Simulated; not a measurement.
# FeF6Cs2La, HSE06: a self-consistent calculation at fixed positions

Program: an electronic-structure code (development build), plane waves with its own PAW datasets. The cell is a known structure type with other elements put in, at an estimated volume. It was generated, and needn't be a real material.

## Input

Lengths are in Å, energies in eV and positions fractional. Keys for the starting density, mixing and convergence are left out.

```yaml
crystal:
  lattice:
    - [0.0, 4.265222, 4.265222]
    - [4.265222, 0.0, 4.265222]
    - [4.265222, 4.265222, 0.0]
  atoms:
    - { symbol: Fe, position: [0.0, 0.0, 0.0] }
    - { symbol: F, position: [0.7716, 0.2284, 0.2284] }
    - { symbol: F, position: [0.2284, 0.7716, 0.2284] }
    - { symbol: F, position: [0.2284, 0.7716, 0.7716] }
    - { symbol: F, position: [0.7716, 0.2284, 0.7716] }
    - { symbol: F, position: [0.2284, 0.2284, 0.7716] }
    - { symbol: F, position: [0.7716, 0.7716, 0.2284] }
    - { symbol: Cs, position: [0.25, 0.25, 0.25] }
    - { symbol: Cs, position: [0.75, 0.75, 0.75] }
    - { symbol: La, position: [0.5, 0.5, 0.5] }
kpoints:
  mp_grid: { grid: [2, 2, 2], shift: [0, 0, 0] }
magnetization:
  spin_polarized: false
scf:
  occupations: { method: cold, width: 0.1314 }
hamiltonian:
  pseudopotentials: { kind: paw }
  xc: hse06
basis:
  ecutwfc: 420
```

## Result

The hybrid ran on the mesh above. Its free energy and density were then corrected to a 4×4×4 mesh, by adding the change that a PBE run showed between the two meshes.

- Free energy: -26942.0354 eV per cell, -2694.2035 eV per atom (its zero depends on the PAW datasets)
- Valence electrons: 87
- k-points at the start of the run: 3
- Spin: not polarised

Electrons near each atom are the smooth valence density's integral over a sphere (radii in Å: Fe 1.40, F 0.96, Cs 1.40, La 1.40). The spheres may overlap, only waves up to 11 Å⁻¹ are summed, and the values aren't ionic charges.

| Atom | Electrons |
|---|---|
| Fe 1 | 16.41 |
| F 2 | 6.79 |
| F 3 | 6.79 |
| F 4 | 6.79 |
| F 5 | 6.79 |
| F 6 | 6.79 |
| F 7 | 6.79 |
| Cs 8 | 6.77 |
| Cs 9 | 6.77 |
| La 10 | 8.36 |

Long-wave Fourier components of the smooth valence density, as its integral over the cell times exp(-iG·r), in electrons:

| h k l | d, Å | Re | Im |
|---|---|---|---|
| 0 0 1 | 4.925 | 11.9 | 0.00 |
| 0 1 0 | 4.925 | 11.9 | 0.00 |
| 1 0 0 | 4.925 | 11.9 | 0.00 |
| 1 1 1 | 4.925 | 11.9 | 0.00 |
| 0 1 1 | 4.265 | 22.5 | 0.00 |
| 1 0 1 | 4.265 | 22.5 | 0.00 |
| 1 1 0 | 4.265 | 22.5 | 0.00 |
| 0 1 -1 | 3.016 | 11.3 | 0.00 |
| 1 0 -1 | 3.016 | 11.3 | 0.00 |
| 1 1 2 | 3.016 | 11.3 | 0.00 |
| 1 2 1 | 3.016 | 11.3 | 0.00 |
| 1 -1 0 | 3.016 | 11.3 | 0.00 |
| 2 1 1 | 3.016 | 11.3 | 0.00 |
| 0 1 2 | 2.572 | 6.13 | 0.00 |

This state isn't known to be the ground state.
